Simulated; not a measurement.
# GdSm, a composed functional: a self-consistent calculation at fixed positions

Program: an electronic-structure code (development build), plane waves with its own PAW datasets. The cell is a known structure type with other elements put in, at an estimated volume. It was generated, and needn't be a real material.

## Input

Lengths are in Å, energies in eV and positions fractional. Keys for the starting density, mixing and convergence are left out.

```yaml
crystal:
  lattice:
    - [3.902981, 0.0, 0.0]
    - [0.0, 3.902981, 0.0]
    - [0.0, 0.0, 3.902981]
  atoms:
    - { symbol: Gd, position: [0.0, 0.0, 0.0] }
    - { symbol: Sm, position: [0.5, 0.5, 0.5] }
kpoints:
  mp_grid: { grid: [5, 5, 5], shift: [0.5, 0.5, 0.5] }
magnetization:
  spin_polarized: false
scf:
  occupations: { method: fermi_dirac, width: 0.0125 }
  lower_state_search: "off"
hamiltonian:
  pseudopotentials: { kind: paw }
  xc: { exchange: rpbe, correlation: lda }
basis:
  ecutwfc: 420
```

## Result

- Free energy: -17731.2685 eV per cell, -8865.6342 eV per atom (its zero depends on the PAW datasets)
- Energy extrapolated to zero smearing: -17731.2647 eV per cell
- Valence electrons: 34
- k-points at the start of the run: 10
- Spin: not polarised

Electrons near each atom are the smooth valence density's integral over a sphere (radii in Å: Gd 1.40, Sm 1.40). The spheres may overlap, only waves up to 11 Å⁻¹ are summed, and the values aren't ionic charges.

| Atom | Electrons |
|---|---|
| Gd 1 | 15.98 |
| Sm 2 | 13.87 |

Long-wave Fourier components of the smooth valence density, as its integral over the cell times exp(-iG·r), in electrons:

| h k l | d, Å | Re | Im |
|---|---|---|---|
| 0 0 1 | 3.903 | 1.96 | 0.00 |
| 0 1 0 | 3.903 | 1.96 | 0.00 |
| 1 0 0 | 3.903 | 1.96 | 0.00 |
| 0 1 1 | 2.760 | 17.7 | 0.00 |
| 0 1 -1 | 2.760 | 17.7 | 0.00 |
| 1 0 1 | 2.760 | 17.7 | 0.00 |
| 1 0 -1 | 2.760 | 17.7 | 0.00 |
| 1 1 0 | 2.760 | 17.7 | 0.00 |
| 1 -1 0 | 2.760 | 17.7 | 0.00 |
| 1 1 1 | 2.253 | 1.63 | 0.00 |
| 1 1 -1 | 2.253 | 1.63 | 0.00 |
| 1 -1 1 | 2.253 | 1.63 | 0.00 |
| 1 -1 -1 | 2.253 | 1.63 | 0.00 |
| 0 0 2 | 1.952 | 11.5 | 0.00 |

A later search on this cell and these settings reached a state 152 meV per atom lower, so the state above isn't the ground state.
